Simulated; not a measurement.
# Ba5Cd2Sb4O2, PBE: a self-consistent calculation at fixed positions

Program: an electronic-structure code (development build), plane waves with its own PAW datasets. The cell is strained, with displaced atoms. It was generated, and needn't be a real material.

## Input

Lengths are in Å, energies in eV and positions fractional. Keys for the starting density, mixing and convergence are left out.

```yaml
crystal:
  lattice:
    - [0.008081, 5.027475, 0.031595]
    - [8.717952, -2.499597, -0.007876]
    - [-0.353323, 2.455366, -9.131254]
  atoms:
    - { symbol: Ba, position: [0.032875, 0.351113, 0.301986] }
    - { symbol: Ba, position: [0.982924, 0.659141, 0.707774] }
    - { symbol: Ba, position: [0.294031, 0.949698, 0.34995] }
    - { symbol: Ba, position: [0.70381, 0.045789, 0.641057] }
    - { symbol: Ba, position: [0.992462, 0.000379, 0.999181] }
    - { symbol: Cd, position: [0.25487, 0.396134, 0.880345] }
    - { symbol: Cd, position: [0.744318, 0.602127, 0.128622] }
    - { symbol: Sb, position: [0.368482, 0.724115, 0.986097] }
    - { symbol: Sb, position: [0.633313, 0.272662, 0.010696] }
    - { symbol: Sb, position: [0.393431, 0.351303, 0.569668] }
    - { symbol: Sb, position: [0.617375, 0.645585, 0.430555] }
    - { symbol: O, position: [0.126824, 0.939443, 0.680479] }
    - { symbol: O, position: [0.869121, 0.053904, 0.313483] }
kpoints:
  mp_grid: { grid: [4, 2, 2], shift: [0.0, 0.5, 0.5] }
magnetization:
  spin_polarized: false
scf:
  occupations: { method: fermi_dirac }
  lower_state_search: "off"
hamiltonian:
  pseudopotentials: { kind: paw }
  xc: pbe
basis:
  ecutwfc: 420
```

## Result

- Free energy: -73341.8360 eV per cell, -5641.6797 eV per atom (its zero depends on the PAW datasets)
- Energy extrapolated to zero smearing: -73341.8154 eV per cell
- Valence electrons: 162
- k-points at the start of the run: 8
- Spin: not polarised

Electrons near each atom are the smooth valence density's integral over a sphere (radii in Å: Ba 1.40, Cd 1.40, Sb 1.40, O 0.95). The spheres may overlap, only waves up to 11 Å⁻¹ are summed, and the values aren't ionic charges.

| Atom | Electrons |
|---|---|
| Ba 1 | 7.39 |
| Ba 2 | 7.41 |
| Ba 3 | 7.36 |
| Ba 4 | 7.36 |
| Ba 5 | 7.38 |
| Cd 6 | 18.71 |
| Cd 7 | 18.72 |
| Sb 8 | 13.16 |
| Sb 9 | 13.15 |
| Sb 10 | 13.15 |
| Sb 11 | 13.16 |
| O 12 | 5.56 |
| O 13 | 5.54 |

Long-wave Fourier components of the smooth valence density, as its integral over the cell times exp(-iG·r), in electrons:

| h k l | d, Å | Re | Im |
|---|---|---|---|
| 0 0 1 | 9.146 | 17.8 | -0.65 |
| 0 1 0 | 8.715 | -25.1 | 0.38 |
| 0 1 -1 | 6.439 | -23.4 | -1.03 |
| 0 1 1 | 6.187 | -3.07 | 0.25 |
| 1 0 0 | 4.700 | -12.7 | 0.47 |
| 1 -1 0 | 4.668 | 27.4 | -0.43 |
| 1 -1 1 | 4.666 | -16.5 | 0.78 |
| 1 0 1 | 4.647 | 28.6 | -0.79 |
| 0 0 2 | 4.573 | 24.2 | 0.65 |
| 0 2 0 | 4.357 | -0.21 | 0.38 |
| 0 1 -2 | 4.118 | -17.8 | -1.07 |
| 0 2 -1 | 3.996 | 10.8 | 1.44 |
| 0 1 2 | 3.985 | -4.28 | -2.81 |
| 0 2 1 | 3.874 | -33.3 | -1.97 |

This state isn't known to be the ground state.
